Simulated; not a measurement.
# Rh2O2F2, a composed functional: a self-consistent calculation at fixed positions

Program: an electronic-structure code (development build), plane waves with its own PAW datasets. The cell is a known structure type with other elements put in, at an estimated volume. It was generated, and needn't be a real material.

## Input

Lengths are in Å, energies in eV and positions fractional. Keys for the starting density, mixing and convergence are left out.

```yaml
crystal:
  lattice:
    - [3.51900602, 0.0, 0.0]
    - [0.0, 3.51900602, 0.0]
    - [0.0, 0.0, 5.03378751]
  atoms:
    - { symbol: Rh, position: [0.0, 0.5, 0.778], spin: 1.0 }
    - { symbol: Rh, position: [0.5, 0.0, 0.222], spin: -1.0 }
    - { symbol: O, position: [0.0, 0.0, 0.5] }
    - { symbol: O, position: [0.5, 0.5, 0.5] }
    - { symbol: F, position: [0.0, 0.0, 0.0] }
    - { symbol: F, position: [0.5, 0.5, 0.0] }
kpoints:
  mp_grid: { grid: [5, 5, 4], shift: [0, 0, 0] }
magnetization:
  spin_polarized: true
scf:
  occupations: { method: fermi_dirac }
hamiltonian:
  pseudopotentials: { kind: paw }
  xc:
    exchange: pbe
    correlation: pbe
    exx: { coeff: 0.28, omega: 0.112 }
basis:
  ecutwfc: 420
```

## Result

- Free energy: -15551.6721 eV per cell, -2591.9453 eV per atom (its zero depends on the PAW datasets)
- Energy extrapolated to zero smearing: -15551.6570 eV per cell
- Valence electrons: 60
- k-points at the start of the run: 18
- Spin: collinear
- Total spin moment of the cell: about 0.0 μB

Electrons near each atom are the smooth valence density's integral over a sphere (radii in Å: Rh 1.40, O 0.95, F 0.96). The spheres may overlap, only waves up to 11 Å⁻¹ are summed, and the values aren't ionic charges. The spin moments are the program's own, from other spheres that don't overlap.

| Atom | Electrons | Spin moment, μB |
|---|---|---|
| Rh 1 | 16.13 | 1.71 |
| Rh 2 | 16.13 | -1.71 |
| O 3 | 5.49 | 0.00 |
| O 4 | 5.49 | 0.00 |
| F 5 | 6.87 | 0.00 |
| F 6 | 6.87 | 0.00 |

Long-wave Fourier components of the smooth valence density, as its integral over the cell times exp(-iG·r), in electrons:

| h k l | d, Å | Re | Im |
|---|---|---|---|
| 0 0 1 | 5.034 | 6.74 | 0.00 |
| 0 1 1 | 2.884 | 0.00 | -20.2 |
| 0 1 -1 | 2.884 | 0.00 | 20.2 |
| 1 0 1 | 2.884 | 0.00 | 20.2 |
| 1 0 -1 | 2.884 | 0.00 | -20.2 |
| 0 0 2 | 2.517 | 0.41 | 0.00 |
| 1 1 0 | 2.488 | -0.46 | 0.00 |
| 1 -1 0 | 2.488 | -0.46 | 0.00 |
| 1 1 1 | 2.231 | -0.63 | 0.00 |
| 1 1 -1 | 2.231 | -0.63 | 0.00 |
| 1 -1 1 | 2.231 | -0.63 | 0.00 |
| 1 -1 -1 | 2.231 | -0.63 | 0.00 |
| 0 1 2 | 2.047 | 0.00 | -4.83 |
| 0 1 -2 | 2.047 | 0.00 | 4.83 |

This state isn't known to be the ground state.
